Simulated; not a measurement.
# Be, PBE: a self-consistent calculation at fixed positions

Program: an electronic-structure code (development build), plane waves with its own PAW datasets. The cell is a known structure type with other elements put in, at an estimated volume. It was generated, and needn't be a real material.

## Input

Lengths are in Å, energies in eV and positions fractional. Keys for the starting density, mixing and convergence are left out.

```yaml
crystal:
  lattice:
    - [0.0, 1.574077, 1.574077]
    - [1.574077, 0.0, 1.574077]
    - [1.574077, 1.574077, 0.0]
  atoms:
    - { symbol: Be, position: [0.0, 0.0, 0.0] }
kpoints:
  mp_grid: { grid: [10, 10, 10], shift: [0.0, 0.0, 0.0] }
magnetization:
  spin_polarized: false
scf:
  occupations: { method: gaussian, width: 0.0149 }
  lower_state_search: "off"
hamiltonian:
  pseudopotentials: { kind: paw }
  xc: pbe
basis:
  ecutwfc: 420
```

## Result

- Free energy: -92.6759 eV per cell, -92.6759 eV per atom (its zero depends on the PAW datasets)
- Energy extrapolated to zero smearing: -92.6759 eV per cell
- Valence electrons: 2
- k-points at the start of the run: 47
- Spin: not polarised

Electrons near each atom are the smooth valence density's integral over a sphere (radii in Å: Be 1.31). The spheres may overlap, only waves up to 11 Å⁻¹ are summed, and the values aren't ionic charges.

| Atom | Electrons |
|---|---|
| Be 1 | 2.42 |

Long-wave Fourier components of the smooth valence density, as its integral over the cell times exp(-iG·r), in electrons:

| h k l | d, Å | Re | Im |
|---|---|---|---|
| 0 1 1 | 1.574 | -0.06 | 0.00 |
| 1 0 1 | 1.574 | -0.06 | 0.00 |
| 1 1 0 | 1.574 | -0.06 | 0.00 |
| 0 1 -1 | 1.113 | -0.03 | 0.00 |
| 1 0 -1 | 1.113 | -0.03 | 0.00 |
| 1 1 2 | 1.113 | -0.03 | 0.00 |
| 1 2 1 | 1.113 | -0.03 | 0.00 |
| 1 -1 0 | 1.113 | -0.03 | 0.00 |
| 2 1 1 | 1.113 | -0.03 | 0.00 |

This state isn't known to be the ground state.
